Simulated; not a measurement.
# Ru2HoGa2, r2SCAN: a self-consistent calculation at fixed positions

Program: an electronic-structure code (development build), plane waves with its own PAW datasets. The cell is a known structure type with other elements put in, at an estimated volume. It was generated, and needn't be a real material.

## Input

Lengths are in Å, energies in eV and positions fractional. Keys for the starting density, mixing and convergence are left out.

```yaml
crystal:
  lattice:
    - [0.0, 4.224405, 0.0]
    - [4.224405, 0.0, 0.0]
    - [2.112202, 2.112202, -4.868719]
  atoms:
    - { symbol: Ru, position: [0.75, 0.25, 0.5] }
    - { symbol: Ru, position: [0.25, 0.75, 0.5] }
    - { symbol: Ho, position: [0.0, 0.0, 0.0] }
    - { symbol: Ga, position: [0.375, 0.375, 0.25] }
    - { symbol: Ga, position: [0.625, 0.625, 0.75] }
  symmetry: { detect: false, time_reversal: true }
kpoints:
  mp_grid: { grid: [5, 5, 4], shift: [0.0, 0.0, 0.5] }
magnetization:
  spin_polarized: false
scf:
  occupations: { method: fermi_dirac }
  lower_state_search: standard
hamiltonian:
  pseudopotentials: { kind: paw }
  xc: r2scan
basis:
  ecutwfc: 500
```

## Result

- Free energy: -30691.8499 eV per cell, -6138.3700 eV per atom (its zero depends on the PAW datasets)
- Valence electrons: 79
- Spin: not polarised

Electrons near each atom are the smooth valence density's integral over a sphere (radii in Å: Ru 1.40, Ho 1.40, Ga 1.40). The spheres may overlap, only waves up to 11 Å⁻¹ are summed, and the values aren't ionic charges.

| Atom | Electrons |
|---|---|
| Ru 1 | 15.36 |
| Ru 2 | 15.36 |
| Ho 3 | 18.86 |
| Ga 4 | 12.70 |
| Ga 5 | 12.70 |

Long-wave Fourier components of the smooth valence density, as its integral over the cell times exp(-iG·r), in electrons:

| h k l | d, Å | Re | Im |
|---|---|---|---|
| 0 0 1 | 4.869 | -9.06 | 0.00 |
| 0 1 0 | 3.875 | 1.12 | 0.00 |
| 1 0 0 | 3.875 | 1.12 | 0.00 |
| 0 1 1 | 3.875 | 1.12 | 0.00 |
| 1 0 1 | 3.875 | 1.12 | 0.00 |
| 1 -1 0 | 2.987 | 12.4 | 0.00 |
| 1 1 1 | 2.987 | 12.4 | 0.00 |
| 0 1 -1 | 2.574 | 23.8 | 0.00 |
| 1 0 -1 | 2.574 | 23.8 | 0.00 |
| 0 1 2 | 2.574 | 23.8 | 0.00 |
| 1 0 2 | 2.574 | 23.8 | 0.00 |
| 1 1 0 | 2.546 | 28.2 | 0.00 |
| 1 -1 1 | 2.546 | 28.2 | 0.00 |
| 1 -1 -1 | 2.546 | 28.2 | 0.00 |

This state isn't known to be the ground state.
